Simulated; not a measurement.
# Ag6Al, a composed functional: a self-consistent calculation at fixed positions

Program: an electronic-structure code (development build), plane waves with its own PAW datasets. The system is an isolated atom, molecule or cluster in a periodic box.

## Input

Lengths are in Å, energies in eV and positions fractional. Keys for the starting density, mixing and convergence are left out.

```yaml
crystal:
  lattice:
    - [12.863651, 0.0, 0.0]
    - [0.0, 13.594449, 0.0]
    - [0.0, 0.0, 11.941435]
  atoms:
    - { symbol: Ag, position: [0.321832473, 0.638412773, 0.441892551], spin: 0.1429 }
    - { symbol: Ag, position: [0.509063473, 0.367962749, 0.331135025], spin: 0.1429 }
    - { symbol: Ag, position: [0.492044785, 0.69798047, 0.581765504], spin: 0.1429 }
    - { symbol: Ag, position: [0.678167527, 0.42992052, 0.466144087], spin: 0.1429 }
    - { symbol: Ag, position: [0.333533786, 0.57227781, 0.668864975], spin: 0.1429 }
    - { symbol: Al, position: [0.474766382, 0.502349647, 0.508361962], spin: 0.1429 }
    - { symbol: Ag, position: [0.522088882, 0.30201953, 0.554304504], spin: 0.1429 }
kpoints:
  mp_grid: { grid: [1, 1, 1], shift: [0, 0, 0] }
magnetization:
  spin_polarized: true
scf:
  occupations: { method: fermi_dirac }
hamiltonian:
  pseudopotentials: { kind: paw }
  xc:
    exchange: hjs_pbesol
    correlation: pbesol
    exx: { coeff: 0.297, omega: 0.16 }
basis:
  ecutwfc: 420
```

## Result

- Free energy: -45807.9415 eV per cell, -6543.9916 eV per atom (its zero depends on the PAW datasets)
- Valence electrons: 117
- k-points at the start of the run: 1
- Spin: collinear
- Total spin moment of the cell: about 1.0 μB

Electrons near each atom are the smooth valence density's integral over a sphere (radii in Å: Ag 1.40, Al 1.40). The spheres may overlap, only waves up to 11 Å⁻¹ are summed, and the values aren't ionic charges. The spin moments are the program's own, from other spheres that don't overlap.

| Atom | Electrons | Spin moment, μB |
|---|---|---|
| Ag 1 | 17.90 | 0.03 |
| Ag 2 | 17.90 | 0.03 |
| Ag 3 | 17.90 | 0.03 |
| Ag 4 | 17.90 | 0.03 |
| Ag 5 | 17.90 | 0.03 |
| Al 6 | 1.74 | 0.15 |
| Ag 7 | 17.90 | 0.04 |

Long-wave Fourier components of the smooth valence density, as its integral over the cell times exp(-iG·r), in electrons:

| h k l | d, Å | Re | Im |
|---|---|---|---|
| 0 1 0 | 13.594 | -72.9 | 0.77 |
| 1 0 0 | 12.864 | -83.6 | -13.8 |
| 0 0 1 | 11.941 | -89.5 | 4.89 |
| 1 1 0 | 9.344 | 77.1 | 15.5 |
| 1 -1 0 | 9.344 | 16.8 | 2.61 |
| 0 1 1 | 8.972 | 36.0 | -2.40 |
| 0 1 -1 | 8.972 | 71.7 | -0.65 |
| 1 0 1 | 8.752 | 74.9 | 2.67 |
| 1 0 -1 | 8.752 | 51.5 | 7.94 |
| 1 1 1 | 7.359 | -53.9 | -6.23 |
| 1 1 -1 | 7.359 | -62.2 | -3.82 |
| 1 -1 1 | 7.359 | -36.9 | -1.13 |
| 1 -1 -1 | 7.359 | 18.3 | 3.86 |
| 0 2 0 | 6.797 | -7.89 | -0.20 |

This state isn't known to be the ground state.
